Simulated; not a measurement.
# CeP2O6H2, r2SCAN: a self-consistent calculation at fixed positions

Program: an electronic-structure code (development build), plane waves with its own PAW datasets. The cell is strained, with displaced atoms. It was generated, and needn't be a real material.

## Input

Lengths are in Å, energies in eV and positions fractional. Keys for the starting density, mixing and convergence are left out.

```yaml
crystal:
  lattice:
    - [2.828316, 4.899164, -0.008466]
    - [-2.830241, 4.900275, 0.004233]
    - [-0.012529, -0.002411, 5.573999]
  atoms:
    - { symbol: Ce, position: [0.990955, 0.004207, 0.500781] }
    - { symbol: P, position: [0.64878, 0.677762, 0.193703] }
    - { symbol: P, position: [0.350765, 0.336863, 0.806508] }
    - { symbol: O, position: [0.830197, 0.804961, 0.267226] }
    - { symbol: O, position: [0.393715, 0.802624, 0.283753] }
    - { symbol: O, position: [0.814715, 0.37909, 0.285223] }
    - { symbol: O, position: [0.642124, 0.197054, 0.717245] }
    - { symbol: O, position: [0.18028, 0.216194, 0.721293] }
    - { symbol: O, position: [0.148275, 0.650895, 0.707782] }
    - { symbol: H, position: [0.670475, 0.66633, 0.935585] }
    - { symbol: H, position: [0.33579, 0.342044, 0.062341] }
kpoints:
  mp_grid: { grid: [4, 4, 3], shift: [0.5, 0.0, 0.0] }
magnetization:
  spin_polarized: false
scf:
  occupations: { method: gaussian, width: 0.0528 }
  lower_state_search: standard
hamiltonian:
  pseudopotentials: { kind: paw }
  xc: r2scan
basis:
  ecutwfc: 500
```

## Result

- Free energy: -11558.8027 eV per cell, -1050.8002 eV per atom (its zero depends on the PAW datasets)
- Energy extrapolated to zero smearing: -11558.8027 eV per cell
- Valence electrons: 60
- k-points at the start of the run: 24
- Spin: not polarised

Electrons near each atom are the smooth valence density's integral over a sphere (radii in Å: Ce 1.40, P 1.39, O 0.95, H 0.66). The spheres may overlap, only waves up to 11 Å⁻¹ are summed, and the values aren't ionic charges.

| Atom | Electrons |
|---|---|
| Ce 1 | 9.50 |
| P 2 | 9.48 |
| P 3 | 8.31 |
| O 4 | 5.90 |
| O 5 | 6.15 |
| O 6 | 5.92 |
| O 7 | 5.98 |
| O 8 | 5.94 |
| O 9 | 5.85 |
| H 10 | 0.75 |
| H 11 | 0.74 |

Long-wave Fourier components of the smooth valence density, as its integral over the cell times exp(-iG·r), in electrons:

| h k l | d, Å | Re | Im |
|---|---|---|---|
| 0 0 1 | 5.574 | -11.2 | -0.12 |
| 0 1 0 | 4.901 | 3.41 | 0.48 |
| 1 1 0 | 4.900 | 4.70 | 0.65 |
| 1 0 0 | 4.899 | 6.14 | 1.86 |
| 1 0 -1 | 3.688 | -21.3 | -1.57 |
| 0 1 1 | 3.687 | 7.75 | 0.24 |
| 1 1 -1 | 3.682 | 6.59 | -0.34 |
| 1 1 1 | 3.679 | -22.3 | 0.17 |
| 0 1 -1 | 3.674 | -21.5 | 0.26 |
| 1 0 1 | 3.672 | 5.28 | 1.42 |
| 1 2 0 | 2.829 | 1.16 | 0.61 |
| 1 -1 0 | 2.829 | 0.29 | -0.12 |
| 2 1 0 | 2.829 | 0.16 | 4.36 |
| 0 0 2 | 2.787 | -20.6 | -0.87 |

This state isn't known to be the ground state.
